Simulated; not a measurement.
# Sc4In4Ca2, PBE: a self-consistent calculation at fixed positions

Program: an electronic-structure code (development build), plane waves with its own PAW datasets. The cell is a known structure type with other elements put in, then strained and with its atoms displaced. It was generated, and needn't be a real material.

## Input

Lengths are in Å, energies in eV and positions fractional. Keys for the starting density, mixing and convergence are left out.

```yaml
crystal:
  lattice:
    - [7.587428, 0.00632, 0.016535]
    - [0.00632, 7.555705, -0.009675]
    - [0.009048, -0.005294, 4.139372]
  atoms:
    - { symbol: Sc, position: [0.183974, 0.678617, 0.506009] }
    - { symbol: Sc, position: [0.328163, 0.171723, 0.505334] }
    - { symbol: Sc, position: [0.831877, 0.318598, 0.510158] }
    - { symbol: Sc, position: [0.673827, 0.833314, 0.525661] }
    - { symbol: In, position: [0.369922, 0.863851, 0.992218] }
    - { symbol: In, position: [0.123374, 0.363335, 0.993393] }
    - { symbol: In, position: [0.621829, 0.122901, 0.009016] }
    - { symbol: In, position: [0.877536, 0.620587, 0.989911] }
    - { symbol: Ca, position: [0.012617, 0.995971, 0.995222] }
    - { symbol: Ca, position: [0.507521, 0.506831, 0.993904] }
kpoints:
  mp_grid: { grid: [3, 3, 4], shift: [0.0, 0.0, 0.5] }
magnetization:
  spin_polarized: false
scf:
  occupations: { method: fermi_dirac }
  lower_state_search: "off"
hamiltonian:
  pseudopotentials: { kind: paw }
  xc: pbe
basis:
  ecutwfc: 420
```

## Result

- Free energy: -34569.9847 eV per cell, -3456.9985 eV per atom (its zero depends on the PAW datasets)
- Energy extrapolated to zero smearing: -34569.7873 eV per cell
- Valence electrons: 116
- k-points at the start of the run: 18
- Spin: not polarised

Electrons near each atom are the smooth valence density's integral over a sphere (radii in Å: Sc 1.40, In 1.40, Ca 1.40). The spheres may overlap, only waves up to 11 Å⁻¹ are summed, and the values aren't ionic charges.

| Atom | Electrons |
|---|---|
| Sc 1 | 9.46 |
| Sc 2 | 9.45 |
| Sc 3 | 9.44 |
| Sc 4 | 9.44 |
| In 5 | 11.79 |
| In 6 | 11.73 |
| In 7 | 11.72 |
| In 8 | 11.72 |
| Ca 9 | 8.60 |
| Ca 10 | 8.58 |

Long-wave Fourier components of the smooth valence density, as its integral over the cell times exp(-iG·r), in electrons:

| h k l | d, Å | Re | Im |
|---|---|---|---|
| 1 0 0 | 7.587 | -0.06 | -1.16 |
| 0 1 0 | 7.556 | 1.12 | 0.23 |
| 1 1 0 | 5.358 | -11.6 | -2.21 |
| 1 -1 0 | 5.349 | -13.4 | 0.60 |
| 0 0 1 | 4.139 | 20.9 | 3.78 |
| 2 0 0 | 3.794 | -4.01 | -0.71 |
| 0 2 0 | 3.778 | -6.11 | -0.33 |
| 1 0 1 | 3.640 | 0.02 | 0.17 |
| 0 1 -1 | 3.634 | 0.53 | 0.96 |
| 1 0 -1 | 3.627 | 0.91 | -0.56 |
| 0 1 1 | 3.626 | -2.34 | 0.18 |
| 2 1 0 | 3.393 | -5.10 | -3.13 |
| 2 -1 0 | 3.388 | 3.58 | -0.68 |
| 1 2 0 | 3.384 | 3.24 | 3.84 |

This state isn't known to be the ground state.
